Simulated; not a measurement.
# Ge2Mn6, a composed functional: a self-consistent calculation at fixed positions

Program: an electronic-structure code (development build), plane waves with its own PAW datasets. The cell is a crystal's, with a point defect. It was generated, and needn't be a real material.

## Input

Lengths are in Å, energies in eV and positions fractional. Keys for the starting density, mixing and convergence are left out.

```yaml
crystal:
  lattice:
    - [7.580714, -0.017207, -0.00218]
    - [-0.008604, 3.756801, -0.031201]
    - [-0.00109, -0.031201, 3.745754]
  atoms:
    - { symbol: Ge, position: [0.9773, 0.015614, 0.996842] }
    - { symbol: Mn, position: [0.507828, 0.004121, 0.970393] }
    - { symbol: Mn, position: [0.994869, 0.499556, 0.50404] }
    - { symbol: Ge, position: [0.510537, 0.502442, 0.498574] }
    - { symbol: Mn, position: [0.243085, 0.011536, 0.509248] }
    - { symbol: Mn, position: [0.743287, 0.007427, 0.520347] }
    - { symbol: Mn, position: [0.244338, 0.546122, 0.982568] }
    - { symbol: Mn, position: [0.747574, 0.501843, 0.02695] }
kpoints:
  mp_grid: { grid: [3, 5, 5], shift: [0.0, 0.5, 0.0] }
magnetization:
  spin_polarized: false
scf:
  occupations: { method: fermi_dirac }
  lower_state_search: "off"
hamiltonian:
  pseudopotentials: { kind: paw }
  xc: { exchange: rpw86, correlation: lyp }
basis:
  ecutwfc: 420
```

## Result

- Free energy: -32191.5736 eV per cell, -4023.9467 eV per atom (its zero depends on the PAW datasets)
- Energy extrapolated to zero smearing: -32191.2838 eV per cell
- Valence electrons: 118
- k-points at the start of the run: 38
- Spin: not polarised

Electrons near each atom are the smooth valence density's integral over a sphere (radii in Å: Ge 1.40, Mn 1.40). The spheres may overlap, only waves up to 11 Å⁻¹ are summed, and the values aren't ionic charges.

| Atom | Electrons |
|---|---|
| Ge 1 | 13.28 |
| Mn 2 | 14.70 |
| Mn 3 | 14.70 |
| Ge 4 | 13.26 |
| Mn 5 | 14.53 |
| Mn 6 | 14.83 |
| Mn 7 | 14.54 |
| Mn 8 | 14.82 |

Long-wave Fourier components of the smooth valence density, as the integral over the cell of the density times exp(-iG·r), in electrons:

| h k l | d, Å | Re | Im |
|---|---|---|---|
| 1 0 0 | 7.581 | 0.21 | 3.88 |
| 2 0 0 | 3.790 | -2.37 | -2.01 |
| 0 1 0 | 3.756 | 0.39 | 0.87 |
| 0 0 1 | 3.745 | -0.33 | 4.10 |
| 1 -1 0 | 3.372 | -5.03 | 1.32 |
| 1 1 0 | 3.360 | 0.87 | -0.29 |
| 1 0 -1 | 3.359 | -3.64 | 2.41 |
| 1 0 1 | 3.357 | 0.78 | -0.50 |
| 0 1 -1 | 2.675 | -0.60 | -1.48 |
| 2 -1 0 | 2.674 | -1.04 | 4.20 |
| 2 0 -1 | 2.665 | -0.69 | 1.96 |
| 2 0 1 | 2.663 | -0.14 | 3.77 |
| 2 1 0 | 2.662 | -0.34 | -1.27 |
| 0 1 1 | 2.631 | -0.81 | 6.96 |

This state isn't known to be the ground state. Spin polarisation was switched off, and a magnetic state may lie much lower.
